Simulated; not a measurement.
# Rb4Zn2Sn2, r2SCAN: a self-consistent calculation at fixed positions

Program: an electronic-structure code (development build), plane waves with its own PAW datasets. The cell is a known structure type with other elements put in, at an estimated volume. It was generated, and needn't be a real material.

## Input

Lengths are in Å, energies in eV and positions fractional. Keys for the starting density, mixing and convergence are left out.

```yaml
crystal:
  lattice:
    - [5.882479, 0.0, 0.0]
    - [-2.941239, 5.094381, 0.0]
    - [0.0, 0.0, 11.762395]
  atoms:
    - { symbol: Rb, position: [0.3333, 0.6667, 0.5797] }
    - { symbol: Rb, position: [0.6666, 0.3333, 0.0797] }
    - { symbol: Rb, position: [0.3333, 0.6667, 0.9203] }
    - { symbol: Rb, position: [0.6667, 0.3334, 0.4203] }
    - { symbol: Zn, position: [0.0, 0.0, 0.25] }
    - { symbol: Zn, position: [0.0, 0.0, 0.75] }
    - { symbol: Sn, position: [0.3333, 0.6667, 0.25] }
    - { symbol: Sn, position: [0.6666, 0.3333, 0.75] }
kpoints:
  mp_grid: { grid: [4, 4, 2], shift: [0.0, 0.0, 0.5] }
magnetization:
  spin_polarized: false
scf:
  occupations: { method: fermi_dirac }
  lower_state_search: "off"
hamiltonian:
  pseudopotentials: { kind: paw }
  xc: r2scan
basis:
  ecutwfc: 500
```

## Result

- Free energy: -31840.2332 eV per cell, -3980.0291 eV per atom (its zero depends on the PAW datasets)
- Energy extrapolated to zero smearing: -31840.1894 eV per cell
- Valence electrons: 88
- k-points at the start of the run: 16
- Spin: not polarised

Electrons near each atom are the smooth valence density's integral over a sphere (radii in Å: Rb 1.40, Zn 1.40, Sn 1.40). The spheres may overlap, only waves up to 11 Å⁻¹ are summed, and the values aren't ionic charges.

| Atom | Electrons |
|---|---|
| Rb 1 | 7.45 |
| Rb 2 | 7.45 |
| Rb 3 | 7.45 |
| Rb 4 | 7.45 |
| Zn 5 | 10.82 |
| Zn 6 | 10.82 |
| Sn 7 | 12.09 |
| Sn 8 | 12.09 |

Long-wave Fourier components of the smooth valence density, as its integral over the cell times exp(-iG·r), in electrons:

| h k l | d, Å | Re | Im |
|---|---|---|---|
| 0 0 2 | 5.881 | -30.7 | 0.00 |
| 0 1 0 | 5.094 | -3.66 | 0.00 |
| 1 0 0 | 5.094 | -3.67 | -0.01 |
| 1 -1 0 | 5.094 | -3.67 | -0.01 |
| 0 1 1 | 4.675 | 8.86 | 0.00 |
| 0 1 -1 | 4.675 | -8.85 | 0.00 |
| 1 0 1 | 4.675 | -8.85 | -0.01 |
| 1 0 -1 | 4.675 | 8.85 | 0.00 |
| 1 -1 1 | 4.675 | 8.85 | 0.00 |
| 1 -1 -1 | 4.675 | -8.85 | 0.00 |
| 0 1 2 | 3.851 | -15.1 | 0.00 |
| 0 1 -2 | 3.851 | -15.0 | 0.00 |
| 1 0 2 | 3.851 | -15.0 | 0.00 |
| 1 0 -2 | 3.851 | -15.0 | 0.00 |

This state isn't known to be the ground state.
